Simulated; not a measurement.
# Rh2KB2, r2SCAN: a self-consistent calculation at fixed positions

Program: an electronic-structure code (development build), plane waves with its own PAW datasets. The cell is a known structure type with other elements put in, at an estimated volume. It was generated, and needn't be a real material.

## Input

Lengths are in Å, energies in eV and positions fractional. Keys for the starting density, mixing and convergence are left out.

```yaml
crystal:
  lattice:
    - [0.0, 3.865482, 0.0]
    - [3.865482, 0.0, 0.0]
    - [1.932741, 1.932741, -5.553853]
  atoms:
    - { symbol: Rh, position: [0.75, 0.25, 0.5] }
    - { symbol: Rh, position: [0.25, 0.75, 0.5] }
    - { symbol: K, position: [0.0, 0.0, 0.0] }
    - { symbol: B, position: [0.319, 0.319, 0.362] }
    - { symbol: B, position: [0.681, 0.681, 0.638] }
kpoints:
  mp_grid: { grid: [5, 5, 3], shift: [0.0, 0.0, 0.0] }
magnetization:
  spin_polarized: false
scf:
  occupations: { method: fermi_dirac }
  lower_state_search: "off"
hamiltonian:
  pseudopotentials: { kind: paw }
  xc: r2scan
basis:
  ecutwfc: 500
```

## Result

- Free energy: -14687.5667 eV per cell, -2937.5133 eV per atom (its zero depends on the PAW datasets)
- Energy extrapolated to zero smearing: -14687.5383 eV per cell
- Valence electrons: 49
- k-points at the start of the run: 24
- Spin: not polarised

Electrons near each atom are the smooth valence density's integral over a sphere (radii in Å: Rh 1.40, K 1.40, B 1.15). The spheres may overlap, only waves up to 11 Å⁻¹ are summed, and the values aren't ionic charges.

| Atom | Electrons |
|---|---|
| Rh 1 | 16.79 |
| Rh 2 | 16.79 |
| K 3 | 7.88 |
| B 4 | 3.04 |
| B 5 | 3.04 |

Long-wave Fourier components of the smooth valence density, as its integral over the cell times exp(-iG·r), in electrons:

| h k l | d, Å | Re | Im |
|---|---|---|---|
| 0 0 1 | 5.554 | -25.2 | 0.00 |
| 0 1 0 | 3.651 | 4.46 | 0.00 |
| 0 1 1 | 3.651 | 4.46 | 0.00 |
| 1 0 0 | 3.651 | 4.46 | 0.00 |
| 1 0 1 | 3.651 | 4.46 | 0.00 |
| 0 0 2 | 2.777 | 24.1 | 0.00 |
| 1 1 1 | 2.733 | -12.9 | 0.00 |
| 1 -1 0 | 2.733 | -12.8 | 0.00 |
| 0 1 2 | 2.674 | 6.59 | 0.00 |
| 0 1 -1 | 2.674 | 6.59 | 0.00 |
| 1 0 2 | 2.674 | 6.59 | 0.00 |
| 1 0 -1 | 2.674 | 6.59 | 0.00 |
| 1 1 0 | 2.452 | 20.4 | 0.00 |
| 1 1 2 | 2.452 | 20.4 | 0.00 |

This state isn't known to be the ground state.
